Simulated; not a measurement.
# Pr2F6Ba6B2, r2SCAN +U: a self-consistent calculation at fixed positions

Program: an electronic-structure code (development build), plane waves with its own PAW datasets. The cell is a known structure type with other elements put in, at an estimated volume. It was generated, and needn't be a real material.

## Input

Lengths are in Å, energies in eV and positions fractional. Keys for the starting density, mixing and convergence are left out.

```yaml
crystal:
  lattice:
    - [5.711034, 0.0, 0.0]
    - [-2.855517, 4.945902, 0.0]
    - [0.0, 0.0, 14.056498]
  atoms:
    - { symbol: Pr, position: [0.0, 0.0, 0.0] }
    - { symbol: Pr, position: [0.0, 0.0, 0.5] }
    - { symbol: F, position: [0.5225, 0.045, 0.25] }
    - { symbol: F, position: [0.4775, 0.5225, 0.75] }
    - { symbol: F, position: [0.955, 0.4775, 0.25] }
    - { symbol: F, position: [0.4775, 0.955, 0.75] }
    - { symbol: F, position: [0.5225, 0.4775, 0.25] }
    - { symbol: F, position: [0.045, 0.5225, 0.75] }
    - { symbol: Ba, position: [0.33333, 0.66667, 0.09945] }
    - { symbol: Ba, position: [0.66666, 0.33333, 0.59945] }
    - { symbol: Ba, position: [0.33333, 0.66667, 0.40055] }
    - { symbol: Ba, position: [0.66667, 0.33334, 0.90055] }
    - { symbol: B, position: [0.33333, 0.66667, 0.75] }
    - { symbol: B, position: [0.66666, 0.33333, 0.25] }
    - { symbol: Ba, position: [0.0, 0.0, 0.25] }
    - { symbol: Ba, position: [0.0, 0.0, 0.75] }
kpoints:
  mp_grid: { grid: [4, 4, 2], shift: [0.0, 0.0, 0.5] }
magnetization:
  spin_polarized: false
scf:
  occupations: { method: methfessel_paxton, width: 0.1555 }
hamiltonian:
  pseudopotentials: { kind: paw }
  xc: r2scan
  hubbard:
    projectors: all-electron-ortho-atomic
    sites: [{ species: Pr, l: f, u_eff: 2.55 }]
basis:
  ecutwfc: 500
```

## Result

- Free energy: -54849.6229 eV per cell, -3428.1014 eV per atom (its zero depends on the PAW datasets)
- Energy extrapolated to zero smearing: -54849.6210 eV per cell
- Valence electrons: 134
- k-points at the start of the run: 16 (the crystal's symmetry wasn't imposed)
- Spin: not polarised

Electrons near each atom are the smooth valence density's integral over a sphere (radii in Å: Pr 1.40, F 0.96, Ba 1.40, B 1.15). The spheres may overlap, only waves up to 11 Å⁻¹ are summed, and the values aren't ionic charges.

| Atom | Electrons |
|---|---|
| Pr 1 | 10.50 |
| Pr 2 | 10.50 |
| F 3 | 6.84 |
| F 4 | 6.84 |
| F 5 | 6.84 |
| F 6 | 6.84 |
| F 7 | 6.84 |
| F 8 | 6.84 |
| Ba 9 | 7.43 |
| Ba 10 | 7.43 |
| Ba 11 | 7.43 |
| Ba 12 | 7.43 |
| B 13 | 4.61 |
| B 14 | 4.61 |
| Ba 15 | 7.48 |
| Ba 16 | 7.48 |

Eigenvalues of the Hubbard occupation matrices (for one spin):

- Pr 1 4f: 0.01 0.01 0.01 0.01 0.01 0.02 0.99
- Pr 2 4f: 0.01 0.01 0.01 0.01 0.01 0.02 0.99

Long-wave Fourier components of the smooth valence density, as its integral over the cell times exp(-iG·r), in electrons:

| h k l | d, Å | Re | Im |
|---|---|---|---|
| 0 0 2 | 7.028 | -28.2 | 0.00 |
| 0 1 0 | 4.946 | 3.61 | 0.00 |
| 1 0 0 | 4.946 | 3.61 | 0.00 |
| 1 -1 0 | 4.946 | 3.61 | 0.00 |
| 0 1 1 | 4.665 | 1.64 | 0.00 |
| 0 1 -1 | 4.665 | -1.64 | 0.00 |
| 1 0 1 | 4.665 | -1.64 | 0.00 |
| 1 0 -1 | 4.665 | 1.64 | 0.00 |
| 1 -1 1 | 4.665 | 1.64 | 0.00 |
| 1 -1 -1 | 4.665 | -1.64 | 0.00 |
| 0 1 2 | 4.045 | 15.6 | 0.00 |
| 0 1 -2 | 4.045 | 15.6 | 0.00 |
| 1 0 2 | 4.045 | 15.6 | 0.00 |
| 1 0 -2 | 4.045 | 15.6 | 0.00 |

This state isn't known to be the ground state.
